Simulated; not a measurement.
# Cr2O4, r2SCAN: a self-consistent calculation at fixed positions

Program: an electronic-structure code (development build), plane waves with its own PAW datasets. The cell is a known structure type with other elements put in, at an estimated volume. It was generated, and needn't be a real material.

## Input

Lengths are in Å, energies in eV and positions fractional. Keys for the starting density, mixing and convergence are left out.

```yaml
crystal:
  lattice:
    - [4.52754679, 0.0, 0.0]
    - [0.0, 4.52754679, 0.0]
    - [0.0, 0.0, 2.97619047]
  atoms:
    - { symbol: Cr, position: [0.0, 0.0, 0.0], spin: 2.0 }
    - { symbol: Cr, position: [0.5, 0.5, 0.5], spin: -2.0 }
    - { symbol: O, position: [0.304, 0.304, 0.0] }
    - { symbol: O, position: [0.696, 0.696, 0.0] }
    - { symbol: O, position: [0.804, 0.196, 0.5] }
    - { symbol: O, position: [0.196, 0.804, 0.5] }
kpoints:
  mp_grid: { grid: [4, 4, 6], shift: [0.5, 0.5, 0.0] }
magnetization:
  spin_polarized: true
scf:
  occupations: { method: fermi_dirac, width: 0.0212 }
hamiltonian:
  pseudopotentials: { kind: paw }
  xc: r2scan
basis:
  ecutwfc: 500
```

## Result

- Free energy: -9042.2256 eV per cell, -1507.0376 eV per atom (its zero depends on the PAW datasets)
- Energy extrapolated to zero smearing: -9042.2249 eV per cell
- Valence electrons: 52
- k-points at the start of the run: 24
- Spin: collinear
- Total spin moment of the cell: about -4.0 μB

Electrons near each atom are the smooth valence density's integral over a sphere (radii in Å: Cr 1.40, O 0.95). The spheres may overlap, only waves up to 11 Å⁻¹ are summed, and the values aren't ionic charges. The spin moments are the program's own, from other spheres that don't overlap.

| Atom | Electrons | Spin moment, μB |
|---|---|---|
| Cr 1 | 14.22 | -1.95 |
| Cr 2 | 14.22 | -1.95 |
| O 3 | 5.71 | 0.16 |
| O 4 | 5.71 | 0.16 |
| O 5 | 5.71 | 0.16 |
| O 6 | 5.71 | 0.16 |

Long-wave Fourier components of the smooth valence density, as its integral over the cell times exp(-iG·r), in electrons:

| h k l | d, Å | Re | Im |
|---|---|---|---|
| 1 1 0 | 3.201 | 21.1 | 0.00 |
| 1 -1 0 | 3.201 | 21.1 | 0.00 |
| 0 1 1 | 2.487 | 10.9 | 0.00 |
| 0 1 -1 | 2.487 | 10.9 | 0.00 |
| 1 0 1 | 2.487 | 10.9 | 0.00 |
| 1 0 -1 | 2.487 | 10.9 | 0.00 |
| 0 2 0 | 2.264 | 3.96 | 0.00 |
| 2 0 0 | 2.264 | 3.96 | 0.00 |
| 1 1 1 | 2.180 | -12.0 | 0.00 |
| 1 1 -1 | 2.180 | -12.0 | 0.00 |
| 1 -1 1 | 2.180 | 12.0 | 0.00 |
| 1 -1 -1 | 2.180 | 12.0 | 0.00 |
| 1 2 0 | 2.025 | 7.32 | 0.00 |
| 1 -2 0 | 2.025 | -7.32 | 0.00 |

This state isn't known to be the ground state.
